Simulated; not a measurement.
# Sr2Co2O4, PBE: a self-consistent calculation at fixed positions

Program: an electronic-structure code (development build), plane waves with its own PAW datasets. The cell is a known structure type with other elements put in, at an estimated volume. It was generated, and needn't be a real material.

## Input

Lengths are in Å, energies in eV and positions fractional. Keys for the starting density, mixing and convergence are left out.

```yaml
crystal:
  lattice:
    - [3.933146, 3.933146, 0.0]
    - [0.0, 3.933146, 3.424379]
    - [3.933146, 0.0, 3.424379]
  symmetry: { detect: false, time_reversal: true }
  atoms:
    - { symbol: Sr, position: [0.25, 0.25, 0.25] }
    - { symbol: Sr, position: [0.75, 0.75, 0.75] }
    - { symbol: Co, position: [0.0, 0.0, 0.0], spin: 3.0 }
    - { symbol: Co, position: [0.5, 0.5, 0.5], spin: 3.0 }
    - { symbol: O, position: [0.25, 0.75, 0.25] }
    - { symbol: O, position: [0.75, 0.25, 0.75] }
    - { symbol: O, position: [0.25, 0.25, 0.75] }
    - { symbol: O, position: [0.75, 0.75, 0.25] }
kpoints:
  mp_grid: { grid: [4, 4, 4], shift: [0.0, 0.0, 0.0] }
magnetization:
  spin_polarized: true
  magnetic_field: -76.57
scf:
  occupations: { method: fermi_dirac, width: 0.0505 }
  lower_state_search: standard
hamiltonian:
  pseudopotentials: { kind: paw }
  xc: pbe
basis:
  ecutwfc: 420
```

## Result

- Free energy: -19614.7979 eV per cell, -2451.8497 eV per atom (its zero depends on the PAW datasets)
- Energy extrapolated to zero smearing: -19614.7719 eV per cell
- Valence electrons: 78
- k-points at the start of the run: 36
- Spin: collinear
- Total spin moment of the cell: about -4.4 μB

Electrons near each atom are the smooth valence density's integral over a sphere (radii in Å: Sr 1.40, Co 1.39, O 0.95). The spheres may overlap, only waves up to 11 Å⁻¹ are summed, and the values aren't ionic charges. The spin moments are the program's own, from other spheres that don't overlap.

| Atom | Electrons | Spin moment, μB |
|---|---|---|
| Sr 1 | 8.16 | 0.01 |
| Sr 2 | 8.16 | 0.01 |
| Co 3 | 16.91 | -1.86 |
| Co 4 | 16.91 | -1.86 |
| O 5 | 5.66 | -0.14 |
| O 6 | 5.66 | -0.14 |
| O 7 | 5.66 | -0.14 |
| O 8 | 5.66 | -0.14 |

Long-wave Fourier components of the smooth valence density, as its integral over the cell times exp(-iG·r), in electrons:

| h k l | d, Å | Re | Im |
|---|---|---|---|
| 1 1 0 | 3.933 | 15.7 | 0.00 |
| 1 0 1 | 3.933 | 15.7 | 0.00 |
| 0 1 1 | 3.424 | 35.0 | 0.00 |
| 0 1 -1 | 2.781 | 15.5 | 0.00 |
| 2 1 1 | 2.781 | 15.5 | 0.00 |
| 1 2 1 | 2.583 | 30.5 | 0.00 |
| 1 -1 0 | 2.583 | 30.5 | 0.00 |
| 1 0 -1 | 2.583 | 30.5 | 0.00 |
| 1 1 2 | 2.583 | 30.5 | 0.00 |
| 0 2 0 | 2.159 | 1.49 | 0.00 |
| 2 0 0 | 2.159 | 1.49 | 0.00 |
| 0 0 2 | 2.159 | 1.49 | 0.00 |
| 2 2 2 | 2.159 | 1.49 | 0.00 |
| 2 2 0 | 1.967 | 35.2 | 0.00 |

This state isn't known to be the ground state.
